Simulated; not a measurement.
# Ga4Ti4Fe8, a composed functional: a self-consistent calculation at fixed positions

Program: an electronic-structure code (development build), plane waves with its own PAW datasets. The cell is a slab in vacuum. It was generated, and needn't be a real material.

## Input

Lengths are in Å, energies in eV and positions fractional. Keys for the starting density, mixing and convergence are left out.

```yaml
crystal:
  lattice:
    - [4.097803, 0.0, 0.0]
    - [0.047687, -4.155973, 0.0]
    - [0.0, 0.0, 27.03232703]
  atoms:
    - { symbol: Ga, position: [0.124182, 0.12672, 0.31443834] }
    - { symbol: Ga, position: [0.629142, 0.601041, 0.41804598] }
    - { symbol: Ga, position: [0.133148, 0.116299, 0.52614026] }
    - { symbol: Ga, position: [0.601377, 0.610882, 0.63218312] }
    - { symbol: Ti, position: [0.616925, 0.614207, 0.31471285], spin: 1.0 }
    - { symbol: Ti, position: [0.121398, 0.116132, 0.42025437], spin: 1.0 }
    - { symbol: Ti, position: [0.628341, 0.615078, 0.52343792], spin: 1.0 }
    - { symbol: Ti, position: [0.117282, 0.119437, 0.63120098], spin: 1.0 }
    - { symbol: Fe, position: [0.616965, 0.134576, 0.36566602], spin: 4.0 }
    - { symbol: Fe, position: [0.133713, 0.6288, 0.47156342], spin: 4.0 }
    - { symbol: Fe, position: [0.596759, 0.107125, 0.57563049], spin: 4.0 }
    - { symbol: Fe, position: [0.106956, 0.627796, 0.68458774], spin: 4.0 }
    - { symbol: Fe, position: [0.125841, 0.607916, 0.36716431], spin: 4.0 }
    - { symbol: Fe, position: [0.633728, 0.128325, 0.47444164], spin: 4.0 }
    - { symbol: Fe, position: [0.122561, 0.618187, 0.57884157], spin: 4.0 }
    - { symbol: Fe, position: [0.618841, 0.120998, 0.68556166], spin: 4.0 }
kpoints:
  mp_grid: { grid: [5, 4, 1], shift: [0.5, 0.5, 0.0] }
magnetization:
  spin_polarized: true
scf:
  occupations: { method: gaussian, width: 0.1242 }
hamiltonian:
  pseudopotentials: { kind: paw }
  xc: { exchange: { rpw86: 0.82, rpbe: 0.18 }, correlation: lyp }
efield:
  axis: 3
  dipole_correction: true
basis:
  ecutwfc: 420
```

## Result

- Free energy: -61329.9945 eV per cell, -3833.1247 eV per atom (its zero depends on the PAW datasets)
- Energy extrapolated to zero smearing: -61329.9321 eV per cell
- Valence electrons: 228
- k-points at the start of the run: 10
- Spin: collinear

Electrons near each atom are the smooth valence density's integral over a sphere (radii in Å: Ga 1.40, Ti 1.40, Fe 1.40). The spheres may overlap, only waves up to 11 Å⁻¹ are summed, and the values aren't ionic charges. The spin moments are the program's own, from other spheres that don't overlap.

| Atom | Electrons | Spin moment, μB |
|---|---|---|
| Ga 1 | 12.25 | 0.00 |
| Ga 2 | 12.64 | 0.00 |
| Ga 3 | 12.68 | -0.01 |
| Ga 4 | 12.56 | -0.03 |
| Ti 5 | 10.96 | -0.01 |
| Ti 6 | 11.37 | -0.02 |
| Ti 7 | 11.40 | -0.08 |
| Ti 8 | 11.32 | -0.38 |
| Fe 9 | 16.12 | -0.01 |
| Fe 10 | 16.13 | 0.02 |
| Fe 11 | 16.12 | 0.42 |
| Fe 12 | 15.46 | 2.38 |
| Fe 13 | 16.12 | -0.02 |
| Fe 14 | 16.14 | 0.12 |
| Fe 15 | 16.08 | 0.41 |
| Fe 16 | 15.44 | 2.40 |

Long-wave Fourier components of the smooth valence density, as the integral over the cell of the density times exp(-iG·r), in electrons:

| h k l | d, Å | Re | Im |
|---|---|---|---|
| 0 0 1 | 27.032 | -166 | 2.25 |
| 0 0 2 | 13.516 | 39.7 | -0.45 |
| 0 0 3 | 9.011 | 42.0 | -3.14 |
| 0 0 4 | 6.758 | -33.8 | 2.39 |
| 0 0 5 | 5.407 | -13.6 | 3.81 |
| 0 0 6 | 4.505 | 29.9 | -7.96 |
| 0 1 0 | 4.156 | -2.00 | -2.42 |
| 0 1 1 | 4.108 | -2.01 | 2.60 |
| 0 1 -1 | 4.108 | 5.01 | 0.16 |
| 1 0 0 | 4.098 | -2.04 | -2.63 |
| 1 0 1 | 4.051 | 1.23 | 0.92 |
| 1 0 -1 | 4.051 | 2.72 | 3.18 |
| 0 1 2 | 3.972 | 3.64 | -2.28 |
| 0 1 -2 | 3.972 | -3.00 | 2.90 |

This state isn't known to be the ground state.
